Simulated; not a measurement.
# Mg2La2Sb2, BLYP: a self-consistent calculation at fixed positions

Program: an electronic-structure code (development build), plane waves with its own PAW datasets. The cell is a known structure type with other elements put in, at an estimated volume. It was generated, and needn't be a real material.

## Input

Lengths are in Å, energies in eV and positions fractional. Keys for the starting density, mixing and convergence are left out.

```yaml
crystal:
  lattice:
    - [4.832014, 0.0, 0.0]
    - [0.0, 4.832014, 0.0]
    - [0.0, 0.0, 7.933932]
  atoms:
    - { symbol: Mg, position: [0.0, 0.0, 0.0] }
    - { symbol: Mg, position: [0.5, 0.5, 0.0] }
    - { symbol: La, position: [0.5, 0.0, 0.63839] }
    - { symbol: La, position: [0.0, 0.5, 0.36161] }
    - { symbol: Sb, position: [0.5, 0.0, 0.22429] }
    - { symbol: Sb, position: [0.0, 0.5, 0.77571] }
kpoints:
  mp_grid: { grid: [4, 4, 3], shift: [0.5, 0.5, 0.5] }
magnetization:
  spin_polarized: false
scf:
  occupations: { method: fermi_dirac }
  lower_state_search: "off"
hamiltonian:
  pseudopotentials: { kind: paw }
  xc: blyp
basis:
  ecutwfc: 420
```

## Result

- Free energy: -29397.4835 eV per cell, -4899.5806 eV per atom (its zero depends on the PAW datasets)
- Energy extrapolated to zero smearing: -29397.3868 eV per cell
- Valence electrons: 72
- k-points at the start of the run: 6
- Spin: not polarised

Electrons near each atom are the smooth valence density's integral over a sphere (radii in Å: Mg 1.40, La 1.40, Sb 1.40). The spheres may overlap, only waves up to 11 Å⁻¹ are summed, and the values aren't ionic charges.

| Atom | Electrons |
|---|---|
| Mg 1 | 8.88 |
| Mg 2 | 8.88 |
| La 3 | 8.19 |
| La 4 | 8.19 |
| Sb 5 | 13.21 |
| Sb 6 | 13.21 |

Long-wave Fourier components of the smooth valence density, as its integral over the cell times exp(-iG·r), in electrons:

| h k l | d, Å | Re | Im |
|---|---|---|---|
| 0 0 1 | 7.934 | 11.0 | 0.00 |
| 0 1 1 | 4.127 | 0.00 | -12.7 |
| 0 1 -1 | 4.127 | 0.00 | 12.7 |
| 1 0 1 | 4.127 | 0.00 | 12.7 |
| 1 0 -1 | 4.127 | 0.00 | -12.7 |
| 0 0 2 | 3.967 | -6.61 | 0.00 |
| 1 1 0 | 3.417 | -14.4 | 0.00 |
| 1 -1 0 | 3.417 | -14.4 | 0.00 |
| 1 1 1 | 3.138 | 16.9 | 0.00 |
| 1 1 -1 | 3.138 | 16.9 | 0.00 |
| 1 -1 1 | 3.138 | 16.9 | 0.00 |
| 1 -1 -1 | 3.138 | 16.9 | 0.00 |
| 0 1 2 | 3.066 | 0.00 | -13.9 |
| 0 1 -2 | 3.066 | 0.00 | 13.9 |

This state isn't known to be the ground state.
